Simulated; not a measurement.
# IrPdCa3, r2SCAN: a self-consistent calculation at fixed positions

Program: an electronic-structure code (development build), plane waves with its own PAW datasets. The cell is a known structure type with other elements put in, at an estimated volume. It was generated, and needn't be a real material.

## Input

Lengths are in Å, energies in eV and positions fractional. Keys for the starting density, mixing and convergence are left out.

```yaml
crystal:
  lattice:
    - [4.87343306, 0.0, 0.0]
    - [0.0, 4.87343306, 0.0]
    - [0.0, 0.0, 4.87343306]
  symmetry: { detect: false, time_reversal: true }
  atoms:
    - { symbol: Ir, position: [0.5, 0.5, 0.5], spin: 1.0 }
    - { symbol: Pd, position: [0.0, 0.0, 0.0], spin: 1.0 }
    - { symbol: Ca, position: [0.0, 0.5, 0.5] }
    - { symbol: Ca, position: [0.5, 0.0, 0.5] }
    - { symbol: Ca, position: [0.5, 0.5, 0.0] }
kpoints:
  mp_grid: { grid: [4, 4, 4], shift: [0.5, 0.5, 0.5] }
magnetization:
  spin_polarized: true
scf:
  occupations: { method: cold, width: 0.0117 }
  lower_state_search: standard
hamiltonian:
  pseudopotentials: { kind: paw }
  xc: r2scan
basis:
  ecutwfc: 500
```

## Result

- Free energy: -24398.1219 eV per cell, -4879.6244 eV per atom (its zero depends on the PAW datasets)
- Energy extrapolated to zero smearing: -24398.1219 eV per cell
- Valence electrons: 65
- k-points at the start of the run: 32
- Spin: collinear
- Total spin moment of the cell: about -0.2 μB

Electrons near each atom are the smooth valence density's integral over a sphere (radii in Å: Ir 1.40, Pd 1.40, Ca 1.40). The spheres may overlap, only waves up to 11 Å⁻¹ are summed, and the values aren't ionic charges. The spin moments are the program's own, from other spheres that don't overlap.

| Atom | Electrons | Spin moment, μB |
|---|---|---|
| Ir 1 | 16.68 | 0.00 |
| Pd 2 | 17.13 | -0.02 |
| Ca 3 | 8.90 | -0.01 |
| Ca 4 | 8.90 | -0.02 |
| Ca 5 | 8.90 | -0.01 |

Long-wave Fourier components of the smooth valence density, as its integral over the cell times exp(-iG·r), in electrons:

| h k l | d, Å | Re | Im |
|---|---|---|---|
| 0 0 1 | 4.873 | -6.44 | 0.00 |
| 0 1 0 | 4.873 | -6.39 | 0.00 |
| 1 0 0 | 4.873 | -6.44 | 0.00 |
| 0 1 1 | 3.446 | 18.2 | 0.00 |
| 0 1 -1 | 3.446 | 18.2 | 0.00 |
| 1 0 1 | 3.446 | 18.2 | 0.00 |
| 1 0 -1 | 3.446 | 18.2 | 0.00 |
| 1 1 0 | 3.446 | 18.2 | 0.00 |
| 1 -1 0 | 3.446 | 18.2 | 0.00 |
| 1 1 1 | 2.814 | 17.6 | 0.00 |
| 1 1 -1 | 2.814 | 17.6 | 0.00 |
| 1 -1 1 | 2.814 | 17.6 | 0.00 |
| 1 -1 -1 | 2.814 | 17.6 | 0.00 |
| 0 0 2 | 2.437 | 31.4 | 0.00 |

This state isn't known to be the ground state.
